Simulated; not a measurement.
# Mg2In4S8, a composed functional: a self-consistent calculation at fixed positions

Program: an electronic-structure code (development build), plane waves with its own PAW datasets. The cell is disordered. It was generated, and needn't be a real material.

## Input

Lengths are in Å, energies in eV and positions fractional. Keys for the starting density, mixing and convergence are left out.

```yaml
crystal:
  lattice:
    - [7.831554, 0.451164, -0.270572]
    - [-0.452695, 7.154628, 0.550696]
    - [-0.281623, -0.593253, 6.121852]
  atoms:
    - { symbol: Mg, position: [0.842007, 0.586391, 0.456837] }
    - { symbol: Mg, position: [0.073564, 0.265068, 0.687635] }
    - { symbol: In, position: [0.443295, 0.38162, 0.924631] }
    - { symbol: In, position: [0.159824, 0.696835, 0.803271] }
    - { symbol: In, position: [0.648384, 0.204722, 0.537966] }
    - { symbol: In, position: [0.488029, 0.903838, 0.059557] }
    - { symbol: S, position: [0.436729, 0.518844, 0.379573] }
    - { symbol: S, position: [0.861997, 0.948072, 0.812037] }
    - { symbol: S, position: [0.764586, 0.624152, 0.980742] }
    - { symbol: S, position: [0.958636, 0.029158, 0.235675] }
    - { symbol: S, position: [0.155863, 0.72315, 0.283478] }
    - { symbol: S, position: [0.30007, 0.050707, 0.420423] }
    - { symbol: S, position: [0.564283, 0.813803, 0.609691] }
    - { symbol: S, position: [0.143066, 0.347557, 0.225588] }
kpoints:
  mp_grid: { grid: [3, 3, 3], shift: [0.0, 0.5, 0.5] }
magnetization:
  spin_polarized: false
scf:
  occupations: { method: gaussian, width: 0.053 }
  lower_state_search: "off"
hamiltonian:
  pseudopotentials: { kind: paw }
  xc:
    exchange: { pbe: { weight: 1.0, kappa: 1.234, mu: 0.1207 } }
    correlation: { pbe: { weight: 1.0, beta: 0.057 } }
basis:
  ecutwfc: 420
```

## Result

- Free energy: -32967.1412 eV per cell, -2354.7958 eV per atom (its zero depends on the PAW datasets)
- Energy extrapolated to zero smearing: -32967.1368 eV per cell
- Valence electrons: 120
- k-points at the start of the run: 14
- Spin: not polarised

Electrons near each atom are the smooth valence density's integral over a sphere (radii in Å: Mg 1.40, In 1.40, S 1.32). The spheres may overlap, only waves up to 11 Å⁻¹ are summed, and the values aren't ionic charges.

| Atom | Electrons |
|---|---|
| Mg 1 | 8.59 |
| Mg 2 | 8.61 |
| In 3 | 11.26 |
| In 4 | 11.27 |
| In 5 | 11.27 |
| In 6 | 11.23 |
| S 7 | 5.02 |
| S 8 | 5.02 |
| S 9 | 5.03 |
| S 10 | 4.93 |
| S 11 | 5.00 |
| S 12 | 5.01 |
| S 13 | 5.03 |
| S 14 | 4.98 |

Long-wave Fourier components of the smooth valence density, as its integral over the cell times exp(-iG·r), in electrons:

| h k l | d, Å | Re | Im |
|---|---|---|---|
| 1 0 0 | 7.820 | -6.22 | -4.64 |
| 0 1 0 | 7.189 | -3.97 | 3.25 |
| 0 0 1 | 6.133 | -3.54 | 7.89 |
| 1 -1 0 | 5.318 | -4.58 | 0.21 |
| 1 1 0 | 5.267 | -2.84 | 7.33 |
| 1 0 -1 | 5.040 | -7.63 | -13.4 |
| 0 1 -1 | 4.707 | -1.48 | 14.0 |
| 1 0 1 | 4.637 | -9.04 | -7.23 |
| 0 1 1 | 4.626 | 3.98 | 7.23 |
| 1 1 -1 | 4.143 | 8.92 | 0.64 |
| 1 -1 -1 | 4.111 | 10.9 | 7.43 |
| 1 -1 1 | 3.931 | 3.60 | 5.08 |
| 2 0 0 | 3.910 | 9.78 | -7.33 |
| 1 1 1 | 3.863 | -8.27 | 9.50 |

This state isn't known to be the ground state.
